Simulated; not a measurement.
# SrCd2Sb2, LDA: a self-consistent calculation at fixed positions

Program: an electronic-structure code (development build), plane waves with its own PAW datasets. The cell matches entry 7221362 of the Crystallography Open Database, at 1.030 times its volume per atom.

## Input

Lengths are in Å, energies in eV and positions fractional. Keys for the starting density, mixing and convergence are left out.

```yaml
crystal:
  lattice:
    - [2.377905, 4.118649, 0.0]
    - [-2.377905, 4.118649, 0.0]
    - [0.0, 0.0, 7.899755]
  atoms:
    - { symbol: Sr, position: [0.0, 0.0, 0.0] }
    - { symbol: Cd, position: [0.3333, 0.3334, 0.6308] }
    - { symbol: Cd, position: [0.6667, 0.6666, 0.3692] }
    - { symbol: Sb, position: [0.3333, 0.3334, 0.2508] }
    - { symbol: Sb, position: [0.6667, 0.6666, 0.7492] }
kpoints:
  mp_grid: { grid: [5, 5, 3], shift: [0.0, 0.0, 0.0] }
magnetization:
  spin_polarized: false
scf:
  occupations: { method: fermi_dirac }
  lower_state_search: "off"
hamiltonian:
  pseudopotentials: { kind: paw }
  xc: lda
basis:
  ecutwfc: 420
```

## Result

- Free energy: -32354.1634 eV per cell, -6470.8327 eV per atom (its zero depends on the PAW datasets)
- Energy extrapolated to zero smearing: -32354.1576 eV per cell
- Valence electrons: 80
- k-points at the start of the run: 24
- Spin: not polarised

Electrons near each atom are the smooth valence density's integral over a sphere (radii in Å: Sr 1.40, Cd 1.40, Sb 1.40). The spheres may overlap, only waves up to 11 Å⁻¹ are summed, and the values aren't ionic charges.

| Atom | Electrons |
|---|---|
| Sr 1 | 8.00 |
| Cd 2 | 18.71 |
| Cd 3 | 18.71 |
| Sb 4 | 13.21 |
| Sb 5 | 13.21 |

Long-wave Fourier components of the smooth valence density, as its integral over the cell times exp(-iG·r), in electrons:

| h k l | d, Å | Re | Im |
|---|---|---|---|
| 0 0 1 | 7.900 | -17.0 | 0.00 |
| 0 1 0 | 4.119 | -20.8 | 0.00 |
| 1 0 0 | 4.119 | -20.8 | 0.00 |
| 1 1 0 | 4.119 | -20.8 | 0.00 |
| 0 0 2 | 3.950 | -17.9 | 0.00 |
| 0 1 1 | 3.652 | 17.1 | 0.00 |
| 0 1 -1 | 3.652 | 14.7 | 0.00 |
| 1 1 1 | 3.652 | 14.7 | 0.00 |
| 1 1 -1 | 3.652 | 17.1 | 0.00 |
| 1 0 1 | 3.652 | 17.1 | 0.00 |
| 1 0 -1 | 3.652 | 14.7 | 0.00 |
| 0 1 2 | 2.851 | -8.46 | 0.00 |
| 0 1 -2 | 2.851 | 36.1 | 0.00 |
| 1 0 2 | 2.851 | -8.49 | 0.00 |

This state isn't known to be the ground state.
